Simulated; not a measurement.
# Ge2Lu2Au2, PBE: a self-consistent calculation at fixed positions

Program: an electronic-structure code (development build), plane waves with its own PAW datasets. The cell is strained, with displaced atoms. It was generated, and needn't be a real material.

## Input

Lengths are in Å, energies in eV and positions fractional. Keys for the starting density, mixing and convergence are left out.

```yaml
crystal:
  lattice:
    - [4.280784, 0.032933, 0.003366]
    - [-2.111871, 3.687169, -0.06444]
    - [0.00547, -0.117762, 6.987466]
  atoms:
    - { symbol: Ge, position: [0.326465, 0.671348, 0.251189] }
    - { symbol: Ge, position: [0.706552, 0.359652, 0.77931] }
    - { symbol: Lu, position: [0.003799, 0.983644, 0.99571] }
    - { symbol: Lu, position: [0.047506, 0.048245, 0.468013] }
    - { symbol: Au, position: [0.322116, 0.681916, 0.671982] }
    - { symbol: Au, position: [0.703247, 0.303455, 0.165477] }
kpoints:
  mp_grid: { grid: [5, 5, 3], shift: [0.0, 0.5, 0.0] }
magnetization:
  spin_polarized: false
scf:
  occupations: { method: fermi_dirac }
  lower_state_search: "off"
hamiltonian:
  pseudopotentials: { kind: paw }
  xc: pbe
basis:
  ecutwfc: 420
```

## Result

- Free energy: -64356.5110 eV per cell, -10726.0852 eV per atom (its zero depends on the PAW datasets)
- Energy extrapolated to zero smearing: -64356.4972 eV per cell
- Valence electrons: 116
- k-points at the start of the run: 38
- Spin: not polarised

Electrons near each atom are the smooth valence density's integral over a sphere (radii in Å: Ge 1.40, Lu 1.40, Au 1.40). The spheres may overlap, only waves up to 11 Å⁻¹ are summed, and the values aren't ionic charges.

| Atom | Electrons |
|---|---|
| Ge 1 | 13.39 |
| Ge 2 | 13.29 |
| Lu 3 | 23.14 |
| Lu 4 | 23.02 |
| Au 5 | 18.13 |
| Au 6 | 18.29 |

Long-wave Fourier components of the smooth valence density, as the integral over the cell of the density times exp(-iG·r), in electrons:

| h k l | d, Å | Re | Im |
|---|---|---|---|
| 0 0 1 | 6.984 | 3.33 | -3.80 |
| 1 0 0 | 3.731 | 19.7 | -4.52 |
| 0 1 0 | 3.702 | 15.1 | -3.02 |
| 1 -1 0 | 3.681 | 6.12 | 0.27 |
| 0 0 2 | 3.492 | 1.73 | -10.2 |
| 0 1 -1 | 3.317 | 5.22 | -0.29 |
| 1 0 -1 | 3.312 | 0.75 | 21.0 |
| 1 -1 1 | 3.282 | -0.37 | -13.7 |
| 1 0 1 | 3.270 | 2.07 | 15.4 |
| 1 -1 -1 | 3.232 | -3.96 | -10.8 |
| 0 1 1 | 3.226 | -4.37 | -11.2 |
| 0 1 -2 | 2.584 | 39.2 | -15.4 |
| 1 0 -2 | 2.569 | 39.5 | -16.1 |
| 1 -1 2 | 2.557 | 50.4 | 13.4 |

This state isn't known to be the ground state.
